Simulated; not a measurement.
# Si2Re, HSE06: a self-consistent calculation at fixed positions

Program: an electronic-structure code (development build), plane waves with its own PAW datasets. The cell is strained, with displaced atoms. It was generated, and needn't be a real material.

## Input

Lengths are in Å, energies in eV and positions fractional. Keys for the starting density, mixing and convergence are left out.

```yaml
crystal:
  lattice:
    - [0.011401, 3.053552, 0.085271]
    - [2.934985, 0.011343, 0.044273]
    - [1.418864, 1.42834, -3.854653]
  atoms:
    - { symbol: Si, position: [0.385939, 0.293714, 0.286371], spin: 0.0 }
    - { symbol: Si, position: [0.678313, 0.644964, 0.701398], spin: 0.0 }
    - { symbol: Re, position: [0.936727, 0.881326, 0.079044], spin: 2.0 }
kpoints:
  mp_grid: { grid: [4, 4, 3], shift: [0, 0, 0] }
magnetization:
  spin_polarized: true
scf:
  occupations: { method: gaussian, width: 0.0165 }
hamiltonian:
  pseudopotentials: { kind: paw }
  xc: hse06
basis:
  ecutwfc: 420
```

## Result

The hybrid ran on the mesh above. Its free energy and density were then corrected to a 6×6×5 mesh, by adding the change that a PBE run showed between the two meshes.

- Free energy: -12139.8622 eV per cell, -4046.6207 eV per atom (its zero depends on the PAW datasets)
- Valence electrons: 23
- k-points at the start of the run: 26
- Spin: collinear, with every site's spin moment under 0.01 μB

Electrons near each atom are the smooth valence density's integral over a sphere (radii in Å: Si 1.40, Re 1.40). The spheres may overlap, only waves up to 11 Å⁻¹ are summed, and the values aren't ionic charges.

| Atom | Electrons |
|---|---|
| Si 1 | 5.01 |
| Si 2 | 4.21 |
| Re 3 | 14.80 |

Long-wave Fourier components of the smooth valence density, as the integral over the cell of the density times exp(-iG·r), in electrons:

| h k l | d, Å | Re | Im |
|---|---|---|---|
| 0 0 1 | 3.914 | 8.18 | -5.09 |
| 1 0 0 | 2.896 | 6.19 | 3.41 |
| 1 0 1 | 2.791 | 6.60 | -0.54 |
| 0 1 0 | 2.774 | 4.83 | 5.06 |
| 0 1 1 | 2.722 | 6.02 | 1.58 |
| 1 1 1 | 2.121 | 4.32 | 3.08 |
| 1 -1 0 | 2.108 | 4.97 | -1.81 |
| 1 0 -1 | 2.038 | 2.96 | 3.59 |
| 0 1 -1 | 1.978 | 1.41 | 4.12 |
| 0 0 2 | 1.957 | 2.21 | -3.58 |
| 1 0 2 | 1.932 | 3.32 | -2.26 |
| 0 1 2 | 1.923 | 3.88 | -1.00 |
| 1 1 0 | 1.913 | 1.74 | 3.74 |
| 1 -1 -1 | 1.869 | 3.91 | 0.55 |

This state isn't known to be the ground state.
